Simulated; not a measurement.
# Mn2Fe2Zn, a composed functional: a self-consistent calculation at fixed positions

Program: an electronic-structure code (development build), plane waves with its own PAW datasets. The cell is a known structure type with other elements put in, then strained and with its atoms displaced. It was generated, and needn't be a real material.

## Input

Lengths are in Å, energies in eV and positions fractional. Keys for the starting density, mixing and convergence are left out.

```yaml
crystal:
  lattice:
    - [3.767871, 0.044049, 0.028844]
    - [-1.845788, 3.232423, 0.001565]
    - [0.046247, 0.029598, 6.125877]
  atoms:
    - { symbol: Mn, position: [0.332013, 0.616802, 0.378151] }
    - { symbol: Mn, position: [0.613485, 0.374254, 0.636737] }
    - { symbol: Fe, position: [0.333685, 0.684622, 0.775847] }
    - { symbol: Fe, position: [0.67696, 0.310885, 0.217612] }
    - { symbol: Zn, position: [0.016714, 0.017497, 0.985487] }
kpoints:
  mp_grid: { grid: [6, 6, 3], shift: [0.5, 0.5, 0.5] }
magnetization:
  spin_polarized: false
scf:
  occupations: { method: fermi_dirac }
  lower_state_search: "off"
hamiltonian:
  pseudopotentials: { kind: paw }
  xc: { exchange: rpbe, correlation: lyp }
basis:
  ecutwfc: 420
```

## Result

- Free energy: -20100.7354 eV per cell, -4020.1471 eV per atom (its zero depends on the PAW datasets)
- Energy extrapolated to zero smearing: -20100.5902 eV per cell
- Valence electrons: 74
- k-points at the start of the run: 54
- Spin: not polarised

Electrons near each atom are the smooth valence density's integral over a sphere (radii in Å: Mn 1.40, Fe 1.40, Zn 1.40). The spheres may overlap, only waves up to 11 Å⁻¹ are summed, and the values aren't ionic charges.

| Atom | Electrons |
|---|---|
| Mn 1 | 14.62 |
| Mn 2 | 14.80 |
| Fe 3 | 16.05 |
| Fe 4 | 15.73 |
| Zn 5 | 11.45 |

Long-wave Fourier components of the smooth valence density, as its integral over the cell times exp(-iG·r), in electrons:

| h k l | d, Å | Re | Im |
|---|---|---|---|
| 0 0 1 | 6.125 | -2.57 | 1.97 |
| 1 0 0 | 3.293 | -16.3 | -2.93 |
| 0 1 0 | 3.254 | -16.3 | -1.55 |
| 1 -1 0 | 3.228 | -7.78 | 0.54 |
| 0 0 2 | 3.063 | -14.4 | 0.77 |
| 1 0 1 | 2.923 | 23.4 | -0.68 |
| 0 1 1 | 2.885 | 6.63 | -1.31 |
| 1 0 -1 | 2.879 | 6.54 | 3.93 |
| 1 -1 1 | 2.865 | 4.17 | 2.84 |
| 0 1 -1 | 2.862 | 26.7 | -1.76 |
| 1 -1 -1 | 2.846 | 9.27 | -4.24 |
| 1 0 2 | 2.263 | 34.6 | 1.71 |
| 0 1 2 | 2.241 | -3.16 | 1.25 |
| 1 -1 2 | 2.231 | -3.73 | 0.45 |

This state isn't known to be the ground state.
